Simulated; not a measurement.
# Ir2Nb6, a composed functional: a self-consistent calculation at fixed positions

Program: an electronic-structure code (development build), plane waves with its own PAW datasets. The cell is a known structure type with other elements put in, at an estimated volume. It was generated, and needn't be a real material.

## Input

Lengths are in Å, energies in eV and positions fractional. Keys for the starting density, mixing and convergence are left out.

```yaml
crystal:
  lattice:
    - [5.13474301, 0.0, 0.0]
    - [0.0, 5.13474301, 0.0]
    - [0.0, 0.0, 5.13474301]
  atoms:
    - { symbol: Ir, position: [0.0, 0.0, 0.0] }
    - { symbol: Ir, position: [0.5, 0.5, 0.5] }
    - { symbol: Nb, position: [0.25, 0.0, 0.5] }
    - { symbol: Nb, position: [0.5, 0.75, 0.0] }
    - { symbol: Nb, position: [0.75, 0.0, 0.5] }
    - { symbol: Nb, position: [0.5, 0.25, 0.0] }
    - { symbol: Nb, position: [0.0, 0.5, 0.75] }
    - { symbol: Nb, position: [0.0, 0.5, 0.25] }
kpoints:
  mp_grid: { grid: [4, 4, 4], shift: [0.5, 0.5, 0.5] }
magnetization:
  spin_polarized: false
scf:
  occupations: { method: fermi_dirac }
  lower_state_search: "off"
hamiltonian:
  pseudopotentials: { kind: paw }
  xc: { exchange: r2scan, correlation: pbe }
basis:
  ecutwfc: 500
```

## Result

- Free energy: -51275.1983 eV per cell, -6409.3998 eV per atom (its zero depends on the PAW datasets)
- Energy extrapolated to zero smearing: -51275.1080 eV per cell
- Valence electrons: 112
- k-points at the start of the run: 4
- Spin: not polarised

Electrons near each atom are the smooth valence density's integral over a sphere (radii in Å: Ir 1.40, Nb 1.40). The spheres may overlap, only waves up to 11 Å⁻¹ are summed, and the values aren't ionic charges.

| Atom | Electrons |
|---|---|
| Ir 1 | 16.13 |
| Ir 2 | 16.13 |
| Nb 3 | 11.51 |
| Nb 4 | 11.51 |
| Nb 5 | 11.51 |
| Nb 6 | 11.51 |
| Nb 7 | 11.51 |
| Nb 8 | 11.51 |

Long-wave Fourier components of the smooth valence density, as its integral over the cell times exp(-iG·r), in electrons:

| h k l | d, Å | Re | Im |
|---|---|---|---|
| 0 1 1 | 3.631 | 7.03 | 0.00 |
| 0 1 -1 | 3.631 | 7.03 | 0.00 |
| 1 0 1 | 3.631 | 7.03 | 0.00 |
| 1 0 -1 | 3.631 | 7.03 | 0.00 |
| 1 1 0 | 3.631 | 7.03 | 0.00 |
| 1 -1 0 | 3.631 | 7.03 | 0.00 |
| 0 0 2 | 2.567 | 28.1 | 0.00 |
| 0 2 0 | 2.567 | 28.1 | 0.00 |
| 2 0 0 | 2.567 | 28.1 | 0.00 |
| 0 1 2 | 2.296 | 18.7 | 0.00 |
| 0 1 -2 | 2.296 | 18.7 | 0.00 |
| 0 2 1 | 2.296 | -18.7 | 0.00 |
| 0 2 -1 | 2.296 | -18.7 | 0.00 |
| 1 0 2 | 2.296 | -18.7 | 0.00 |

This state isn't known to be the ground state.
